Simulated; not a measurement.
# NbCl6K2, r2SCAN: a self-consistent calculation at fixed positions

Program: an electronic-structure code (development build), plane waves with its own PAW datasets. The cell is a known structure type with other elements put in, then strained and with its atoms displaced. It was generated, and needn't be a real material.

## Input

Lengths are in Å, energies in eV and positions fractional. Keys for the starting density, mixing and convergence are left out.

```yaml
crystal:
  lattice:
    - [-0.12357, 4.823743, 4.85278]
    - [5.193493, -0.050334, 4.779543]
    - [5.216499, 4.773512, -0.073339]
  atoms:
    - { symbol: Nb, position: [0.000254, 0.036013, 0.981205] }
    - { symbol: Cl, position: [0.757152, 0.243069, 0.753298] }
    - { symbol: Cl, position: [0.764294, 0.25094, 0.232353] }
    - { symbol: Cl, position: [0.2251, 0.758286, 0.247429] }
    - { symbol: Cl, position: [0.241492, 0.752882, 0.763428] }
    - { symbol: Cl, position: [0.775083, 0.768212, 0.212254] }
    - { symbol: Cl, position: [0.249174, 0.259696, 0.758539] }
    - { symbol: K, position: [0.752386, 0.747839, 0.737762] }
    - { symbol: K, position: [0.250037, 0.2551, 0.249268] }
kpoints:
  mp_grid: { grid: [3, 3, 3], shift: [0.0, 0.0, 0.0] }
magnetization:
  spin_polarized: false
scf:
  occupations: { method: gaussian, width: 0.0115 }
  lower_state_search: "off"
hamiltonian:
  pseudopotentials: { kind: paw }
  xc: r2scan
basis:
  ecutwfc: 500
```

## Result

- Free energy: -14166.0541 eV per cell, -1574.0060 eV per atom (its zero depends on the PAW datasets)
- Energy extrapolated to zero smearing: -14166.0536 eV per cell
- Valence electrons: 73
- k-points at the start of the run: 14
- Spin: not polarised

Electrons near each atom are the smooth valence density's integral over a sphere (radii in Å: Nb 1.40, Cl 1.28, K 1.40). The spheres may overlap, only waves up to 11 Å⁻¹ are summed, and the values aren't ionic charges.

| Atom | Electrons |
|---|---|
| Nb 1 | 11.36 |
| Cl 2 | 6.31 |
| Cl 3 | 6.24 |
| Cl 4 | 6.27 |
| Cl 5 | 6.21 |
| Cl 6 | 6.28 |
| Cl 7 | 6.29 |
| K 8 | 7.78 |
| K 9 | 7.78 |

Long-wave Fourier components of the smooth valence density, as its integral over the cell times exp(-iG·r), in electrons:

| h k l | d, Å | Re | Im |
|---|---|---|---|
| 1 0 0 | 5.828 | 13.5 | -0.07 |
| 0 0 1 | 5.754 | 12.9 | 1.30 |
| 0 1 0 | 5.721 | 10.7 | -2.17 |
| 1 1 1 | 5.647 | 11.8 | -0.97 |
| 0 1 1 | 5.264 | 7.06 | -1.58 |
| 1 1 0 | 4.851 | 6.81 | 0.03 |
| 1 0 1 | 4.823 | 6.90 | 0.22 |
| 1 0 -1 | 3.620 | 11.0 | 0.70 |
| 1 -1 0 | 3.592 | 10.6 | 1.44 |
| 1 1 2 | 3.521 | 10.4 | 0.61 |
| 1 2 1 | 3.517 | 10.1 | -0.44 |
| 0 1 -1 | 3.421 | 10.2 | -1.87 |
| 2 1 1 | 3.420 | 10.6 | -0.58 |
| 1 -1 -1 | 3.167 | 7.43 | 0.79 |

This state isn't known to be the ground state.
